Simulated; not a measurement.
# Rh4C8Ce4, PBE: a self-consistent calculation at fixed positions

Program: an electronic-structure code (development build), plane waves with its own PAW datasets. The cell is strained, with displaced atoms. It was generated, and needn't be a real material.

## Input

Lengths are in Å, energies in eV and positions fractional. Keys for the starting density, mixing and convergence are left out.

```yaml
crystal:
  lattice:
    - [4.045877, -0.041992, 0.042546]
    - [-0.041992, 4.033394, -0.063617]
    - [0.165437, -0.247367, 15.410865]
  atoms:
    - { symbol: Rh, position: [0.120216, 0.143831, 0.592041] }
    - { symbol: Rh, position: [0.849585, 0.14384, 0.345546] }
    - { symbol: Rh, position: [0.846933, 0.862327, 0.091276] }
    - { symbol: Rh, position: [0.138662, 0.857381, 0.842984] }
    - { symbol: C, position: [0.144353, 0.162593, 0.465084] }
    - { symbol: C, position: [0.826782, 0.15423, 0.214379] }
    - { symbol: C, position: [0.85897, 0.831179, 0.958397] }
    - { symbol: C, position: [0.166621, 0.861788, 0.712714] }
    - { symbol: C, position: [0.144167, 0.644902, 0.639933] }
    - { symbol: C, position: [0.366928, 0.152135, 0.389192] }
    - { symbol: C, position: [0.84165, 0.335339, 0.13971] }
    - { symbol: C, position: [0.641466, 0.855918, 0.890373] }
    - { symbol: Ce, position: [0.361947, 0.366192, 0.006634] }
    - { symbol: Ce, position: [0.658613, 0.329403, 0.749272] }
    - { symbol: Ce, position: [0.644245, 0.624341, 0.500463] }
    - { symbol: Ce, position: [0.346454, 0.669372, 0.253866] }
kpoints:
  mp_grid: { grid: [5, 5, 2], shift: [0.5, 0.0, 0.5] }
magnetization:
  spin_polarized: false
scf:
  occupations: { method: fermi_dirac }
  lower_state_search: "off"
hamiltonian:
  pseudopotentials: { kind: paw }
  xc: pbe
basis:
  ecutwfc: 420
```

## Result

- Free energy: -53924.9192 eV per cell, -3370.3074 eV per atom (its zero depends on the PAW datasets)
- Energy extrapolated to zero smearing: -53924.4235 eV per cell
- Valence electrons: 148
- k-points at the start of the run: 25
- Spin: not polarised

Electrons near each atom are the smooth valence density's integral over a sphere (radii in Å: Rh 1.40, C 1.06, Ce 1.40). The spheres may overlap, only waves up to 11 Å⁻¹ are summed, and the values aren't ionic charges.

| Atom | Electrons |
|---|---|
| Rh 1 | 16.64 |
| Rh 2 | 16.62 |
| Rh 3 | 16.60 |
| Rh 4 | 16.63 |
| C 5 | 4.06 |
| C 6 | 4.15 |
| C 7 | 4.16 |
| C 8 | 4.12 |
| C 9 | 4.05 |
| C 10 | 4.00 |
| C 11 | 4.12 |
| C 12 | 4.08 |
| Ce 13 | 9.27 |
| Ce 14 | 9.26 |
| Ce 15 | 9.28 |
| Ce 16 | 9.26 |

Long-wave Fourier components of the smooth valence density, as its integral over the cell times exp(-iG·r), in electrons:

| h k l | d, Å | Re | Im |
|---|---|---|---|
| 0 0 1 | 15.403 | -0.58 | -0.09 |
| 0 0 2 | 7.701 | 0.85 | 0.05 |
| 0 0 3 | 5.134 | 0.60 | -1.31 |
| 1 0 0 | 4.045 | 23.0 | 2.95 |
| 0 1 0 | 4.031 | 23.6 | -1.10 |
| 1 0 1 | 3.932 | 19.5 | 9.37 |
| 0 1 -1 | 3.930 | 7.64 | 22.4 |
| 1 0 -1 | 3.892 | -22.4 | 4.17 |
| 0 1 1 | 3.870 | -6.09 | 22.9 |
| 0 0 4 | 3.851 | -13.5 | -25.2 |
| 0 1 -2 | 3.619 | -0.11 | -6.61 |
| 1 0 2 | 3.612 | -0.04 | -5.95 |
| 1 0 -2 | 3.551 | -1.36 | 7.35 |
| 0 1 2 | 3.526 | -2.32 | 5.86 |

This state isn't known to be the ground state.
